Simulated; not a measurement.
# S4Au2I2, PBE: a self-consistent calculation at fixed positions

Program: an electronic-structure code (development build), plane waves with its own PAW datasets. The cell is a known structure type with other elements put in, then strained and with its atoms displaced. It was generated, and needn't be a real material.

## Input

Lengths are in Å, energies in eV and positions fractional. Keys for the starting density, mixing and convergence are left out.

```yaml
crystal:
  lattice:
    - [3.632948, 0.012764, -0.008892]
    - [0.039585, 11.418815, -0.022111]
    - [-0.010394, -0.008334, 4.270582]
  atoms:
    - { symbol: S, position: [0.477327, 0.06208, 0.230673] }
    - { symbol: S, position: [0.416368, 0.449107, 0.227719] }
    - { symbol: S, position: [0.424811, 0.926973, 0.781197] }
    - { symbol: S, position: [0.436109, 0.589401, 0.819422] }
    - { symbol: Au, position: [0.047752, 0.00531, 0.538601] }
    - { symbol: Au, position: [0.907341, 0.494689, 0.50937] }
    - { symbol: I, position: [0.016919, 0.243335, 0.737367] }
    - { symbol: I, position: [0.99811, 0.754348, 0.295355] }
kpoints:
  mp_grid: { grid: [5, 2, 4], shift: [0.0, 0.5, 0.5] }
magnetization:
  spin_polarized: false
scf:
  occupations: { method: fermi_dirac }
  lower_state_search: "off"
hamiltonian:
  pseudopotentials: { kind: paw }
  xc: pbe
basis:
  ecutwfc: 420
```

## Result

- Free energy: -44927.7699 eV per cell, -5615.9712 eV per atom (its zero depends on the PAW datasets)
- Energy extrapolated to zero smearing: -44927.7084 eV per cell
- Valence electrons: 96
- k-points at the start of the run: 20
- Spin: not polarised

Electrons near each atom are the smooth valence density's integral over a sphere (radii in Å: S 1.32, Au 1.40, I 1.40). The spheres may overlap, only waves up to 11 Å⁻¹ are summed, and the values aren't ionic charges.

| Atom | Electrons |
|---|---|
| S 1 | 5.45 |
| S 2 | 5.52 |
| S 3 | 5.93 |
| S 4 | 5.18 |
| Au 5 | 18.59 |
| Au 6 | 18.16 |
| I 7 | 15.05 |
| I 8 | 15.05 |

Long-wave Fourier components of the smooth valence density, as its integral over the cell times exp(-iG·r), in electrons:

| h k l | d, Å | Re | Im |
|---|---|---|---|
| 0 1 0 | 11.418 | 1.26 | 0.37 |
| 0 2 0 | 5.709 | 15.6 | -1.40 |
| 0 0 1 | 4.271 | -30.0 | 4.43 |
| 0 1 -1 | 4.005 | -18.9 | -4.03 |
| 0 1 1 | 3.995 | 18.0 | 2.47 |
| 0 3 0 | 3.806 | -2.09 | -1.94 |
| 1 0 0 | 3.633 | 35.1 | -2.63 |
| 1 1 0 | 3.469 | 1.31 | -11.7 |
| 1 -1 0 | 3.455 | 2.53 | -8.85 |
| 0 2 -1 | 3.426 | -21.2 | -2.70 |
| 0 2 1 | 3.413 | -18.3 | 1.08 |
| 1 2 0 | 3.075 | -5.70 | 1.85 |
| 1 -2 0 | 3.055 | -5.16 | 1.08 |
| 0 4 0 | 2.855 | 39.9 | 0.93 |

This state isn't known to be the ground state.
